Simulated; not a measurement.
# Pb2C2Sc2, revPBE: a self-consistent calculation at fixed positions

Program: an electronic-structure code (development build), plane waves with its own PAW datasets. The cell is a known structure type with other elements put in, at an estimated volume. It was generated, and needn't be a real material.

## Input

Lengths are in Å, energies in eV and positions fractional. Keys for the starting density, mixing and convergence are left out.

```yaml
crystal:
  lattice:
    - [3.528109, 0.0, 0.0]
    - [0.0, 3.929362, 0.0]
    - [0.0, 0.0, 8.645133]
  atoms:
    - { symbol: Pb, position: [0.25, 0.25, 0.16758] }
    - { symbol: Pb, position: [0.75, 0.75, 0.83242] }
    - { symbol: C, position: [0.75, 0.75, 0.4679] }
    - { symbol: C, position: [0.25, 0.25, 0.5321] }
    - { symbol: Sc, position: [0.75, 0.25, 0.39341] }
    - { symbol: Sc, position: [0.25, 0.75, 0.60659] }
kpoints:
  mp_grid: { grid: [5, 5, 2], shift: [0.0, 0.0, 0.0] }
magnetization:
  spin_polarized: false
scf:
  occupations: { method: fermi_dirac }
  lower_state_search: "off"
hamiltonian:
  pseudopotentials: { kind: paw }
  xc: revpbe
basis:
  ecutwfc: 420
```

## Result

- Free energy: -28610.3938 eV per cell, -4768.3990 eV per atom (its zero depends on the PAW datasets)
- Energy extrapolated to zero smearing: -28610.3182 eV per cell
- Valence electrons: 58
- k-points at the start of the run: 18
- Spin: not polarised

Electrons near each atom are the smooth valence density's integral over a sphere (radii in Å: Pb 1.40, C 1.06, Sc 1.40). The spheres may overlap, only waves up to 11 Å⁻¹ are summed, and the values aren't ionic charges.

| Atom | Electrons |
|---|---|
| Pb 1 | 12.04 |
| Pb 2 | 12.04 |
| C 3 | 3.74 |
| C 4 | 3.74 |
| Sc 5 | 10.49 |
| Sc 6 | 10.49 |

Long-wave Fourier components of the smooth valence density, as its integral over the cell times exp(-iG·r), in electrons:

| h k l | d, Å | Re | Im |
|---|---|---|---|
| 0 0 1 | 8.645 | -10.7 | 0.00 |
| 0 0 2 | 4.323 | -0.46 | 0.00 |
| 0 1 1 | 3.577 | -23.1 | 0.00 |
| 0 1 -1 | 3.577 | 23.1 | 0.00 |
| 1 0 1 | 3.267 | -4.45 | 0.00 |
| 1 0 -1 | 3.267 | 4.45 | 0.00 |
| 0 1 2 | 2.908 | -2.05 | 0.00 |
| 0 1 -2 | 2.908 | 2.05 | 0.00 |
| 0 0 3 | 2.882 | -12.8 | 0.00 |
| 1 0 2 | 2.733 | -24.6 | 0.00 |
| 1 0 -2 | 2.733 | 24.6 | 0.00 |
| 1 1 0 | 2.625 | -5.50 | 0.00 |
| 1 -1 0 | 2.625 | 5.50 | 0.00 |
| 1 1 1 | 2.512 | -10.7 | 0.00 |

This state isn't known to be the ground state.
